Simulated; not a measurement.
# RbZn4P3, r2SCAN: a self-consistent calculation at fixed positions

Program: an electronic-structure code (development build), plane waves with its own PAW datasets. The cell is disordered. It was generated, and needn't be a real material.

## Input

Lengths are in Å, energies in eV and positions fractional. Keys for the starting density, mixing and convergence are left out.

```yaml
crystal:
  lattice:
    - [6.090613, -0.250787, -0.560042]
    - [0.438308, 5.169435, 0.140624]
    - [-1.045347, 0.190753, 5.472972]
  atoms:
    - { symbol: Rb, position: [0.291018, 0.740242, 0.205912] }
    - { symbol: Zn, position: [0.045685, 0.903383, 0.621288] }
    - { symbol: Zn, position: [0.659387, 0.047014, 0.722719] }
    - { symbol: Zn, position: [0.673596, 0.54817, 0.711493] }
    - { symbol: Zn, position: [0.04319, 0.270572, 0.915321] }
    - { symbol: P, position: [0.545084, 0.239104, 0.084167] }
    - { symbol: P, position: [0.959104, 0.393258, 0.444751] }
    - { symbol: P, position: [0.785448, 0.804503, 0.206034] }
kpoints:
  mp_grid: { grid: [3, 4, 4], shift: [0.5, 0.5, 0.5] }
magnetization:
  spin_polarized: false
scf:
  occupations: { method: gaussian, width: 0.0561 }
  lower_state_search: "off"
hamiltonian:
  pseudopotentials: { kind: paw }
  xc: r2scan
basis:
  ecutwfc: 500
```

## Result

- Free energy: -18854.4837 eV per cell, -2356.8105 eV per atom (its zero depends on the PAW datasets)
- Energy extrapolated to zero smearing: -18854.4812 eV per cell
- Valence electrons: 72
- k-points at the start of the run: 24
- Spin: not polarised

Electrons near each atom are the smooth valence density's integral over a sphere (radii in Å: Rb 1.40, Zn 1.40, P 1.39). The spheres may overlap, only waves up to 11 Å⁻¹ are summed, and the values aren't ionic charges.

| Atom | Electrons |
|---|---|
| Rb 1 | 7.60 |
| Zn 2 | 11.18 |
| Zn 3 | 11.21 |
| Zn 4 | 11.12 |
| Zn 5 | 11.15 |
| P 6 | 4.16 |
| P 7 | 4.23 |
| P 8 | 4.30 |

Long-wave Fourier components of the smooth valence density, as its integral over the cell times exp(-iG·r), in electrons:

| h k l | d, Å | Re | Im |
|---|---|---|---|
| 1 0 0 | 5.872 | 8.96 | 11.6 |
| 0 0 1 | 5.347 | -0.25 | 20.1 |
| 0 1 0 | 5.177 | 5.53 | -0.02 |
| 1 0 -1 | 4.655 | 13.2 | -7.72 |
| 1 1 0 | 3.994 | 6.47 | -5.11 |
| 0 1 1 | 3.833 | 2.95 | -5.77 |
| 1 -1 0 | 3.780 | 1.06 | 2.03 |
| 0 1 -1 | 3.615 | -10.2 | -15.4 |
| 1 0 1 | 3.496 | -15.4 | -1.54 |
| 1 -1 -1 | 3.474 | -4.40 | 3.69 |
| 1 1 -1 | 3.450 | -9.77 | -5.61 |
| 1 1 1 | 2.998 | -3.83 | -4.58 |
| 2 0 -1 | 2.945 | -20.4 | -2.20 |
| 2 0 0 | 2.936 | 3.69 | -20.5 |

This state isn't known to be the ground state.
